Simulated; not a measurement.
# Yb4C2N6H6Li2F8, PBE: a self-consistent calculation at fixed positions

Program: an electronic-structure code (development build), plane waves with its own PAW datasets. The cell is a stack of two films. It was generated, and needn't be a real material.

## Input

Lengths are in Å, energies in eV and positions fractional. Keys for the starting density, mixing and convergence are left out.

```yaml
crystal:
  lattice:
    - [5.335632, -0.039754, 0.004193]
    - [2.614416, 7.154124, -0.133082]
    - [0.007427, -0.178254, 9.157749]
  atoms:
    - { symbol: Yb, position: [0.94223, 0.220172, 0.282292] }
    - { symbol: Yb, position: [0.105513, 0.87167, 0.029606] }
    - { symbol: C, position: [0.314885, 0.519454, 0.241748] }
    - { symbol: C, position: [0.566725, 0.956007, 0.314795] }
    - { symbol: "N", position: [0.208769, 0.418033, 0.364214] }
    - { symbol: "N", position: [0.758569, 0.855495, 0.448572] }
    - { symbol: "N", position: [0.575684, 0.483497, 0.232785] }
    - { symbol: "N", position: [0.716551, 0.021272, 0.20081] }
    - { symbol: "N", position: [0.141925, 0.572958, 0.108431] }
    - { symbol: "N", position: [0.300488, 0.96111, 0.312855] }
    - { symbol: H, position: [0.402989, 0.364022, 0.445632] }
    - { symbol: H, position: [0.918108, 0.880934, 0.427159] }
    - { symbol: H, position: [0.62928, 0.548772, 0.133472] }
    - { symbol: H, position: [0.520592, 0.090104, 0.12678] }
    - { symbol: H, position: [0.98779, 0.565216, 0.122809] }
    - { symbol: H, position: [0.311294, 0.880573, 0.396132] }
    - { symbol: Li, position: [0.286053, 0.029163, 0.680279] }
    - { symbol: Li, position: [0.996514, 0.628959, 0.778242] }
    - { symbol: Yb, position: [0.689838, 0.235769, 0.887796] }
    - { symbol: Yb, position: [0.591598, 0.4326, 0.56399] }
    - { symbol: F, position: [0.73653, 0.553881, 0.88803] }
    - { symbol: F, position: [0.24356, 0.806236, 0.585299] }
    - { symbol: F, position: [0.381264, 0.416695, 0.73918] }
    - { symbol: F, position: [0.475549, 0.013128, 0.83788] }
    - { symbol: F, position: [0.535782, 0.092523, 0.57209] }
    - { symbol: F, position: [0.051305, 0.869046, 0.849699] }
    - { symbol: F, position: [0.922821, 0.21316, 0.712591] }
    - { symbol: F, position: [0.835437, 0.639953, 0.626643] }
kpoints:
  mp_grid: { grid: [4, 3, 2], shift: [0.0, 0.0, 0.5] }
magnetization:
  spin_polarized: false
scf:
  occupations: { method: fermi_dirac }
  lower_state_search: "off"
hamiltonian:
  pseudopotentials: { kind: paw }
  xc: pbe
basis:
  ecutwfc: 420
```

## Result

- Free energy: -64964.5167 eV per cell, -2320.1613 eV per atom (its zero depends on the PAW datasets)
- Energy extrapolated to zero smearing: -64964.1835 eV per cell
- Valence electrons: 202
- k-points at the start of the run: 12
- Spin: not polarised

Electrons near each atom are the smooth valence density's integral over a sphere (radii in Å: Yb 1.40, C 1.06, N 1.02, H 0.66, Li 1.40, F 0.96). The spheres may overlap, only waves up to 11 Å⁻¹ are summed, and the values aren't ionic charges.

| Atom | Electrons |
|---|---|
| Yb 1 | 22.14 |
| Yb 2 | 23.08 |
| C 3 | 4.50 |
| C 4 | 4.26 |
| N 5 | 4.83 |
| N 6 | 4.86 |
| N 7 | 5.33 |
| N 8 | 5.02 |
| N 9 | 5.33 |
| N 10 | 5.35 |
| H 11 | 0.80 |
| H 12 | 1.09 |
| H 13 | 0.77 |
| H 14 | 0.70 |
| H 15 | 1.34 |
| H 16 | 1.01 |
| Li 17 | 4.02 |
| Li 18 | 4.17 |
| Yb 19 | 22.14 |
| Yb 20 | 22.22 |
| F 21 | 6.66 |
| F 22 | 6.66 |
| F 23 | 6.77 |
| F 24 | 6.69 |
| F 25 | 6.62 |
| F 26 | 6.97 |
| F 27 | 6.76 |
| F 28 | 6.70 |

Long-wave Fourier components of the smooth valence density, as its integral over the cell times exp(-iG·r), in electrons:

| h k l | d, Å | Re | Im |
|---|---|---|---|
| 0 0 1 | 9.153 | 1.48 | 10.9 |
| 0 1 0 | 7.169 | 5.10 | -24.7 |
| 0 1 -1 | 5.752 | 22.2 | 19.5 |
| 0 1 1 | 5.542 | 21.7 | 0.74 |
| 1 0 0 | 5.025 | 2.78 | 22.1 |
| 1 1 0 | 4.976 | 59.1 | 3.28 |
| 0 0 2 | 4.576 | -6.46 | 5.66 |
| 1 0 1 | 4.432 | 11.3 | -28.6 |
| 1 1 -1 | 4.394 | 30.4 | 7.76 |
| 1 0 -1 | 4.378 | 39.5 | 17.8 |
| 1 1 1 | 4.350 | 5.93 | 18.4 |
| 0 1 -2 | 3.926 | -21.6 | 14.3 |
| 0 1 2 | 3.792 | 23.2 | 46.5 |
| 1 -1 0 | 3.587 | -16.7 | -31.3 |

This state isn't known to be the ground state.
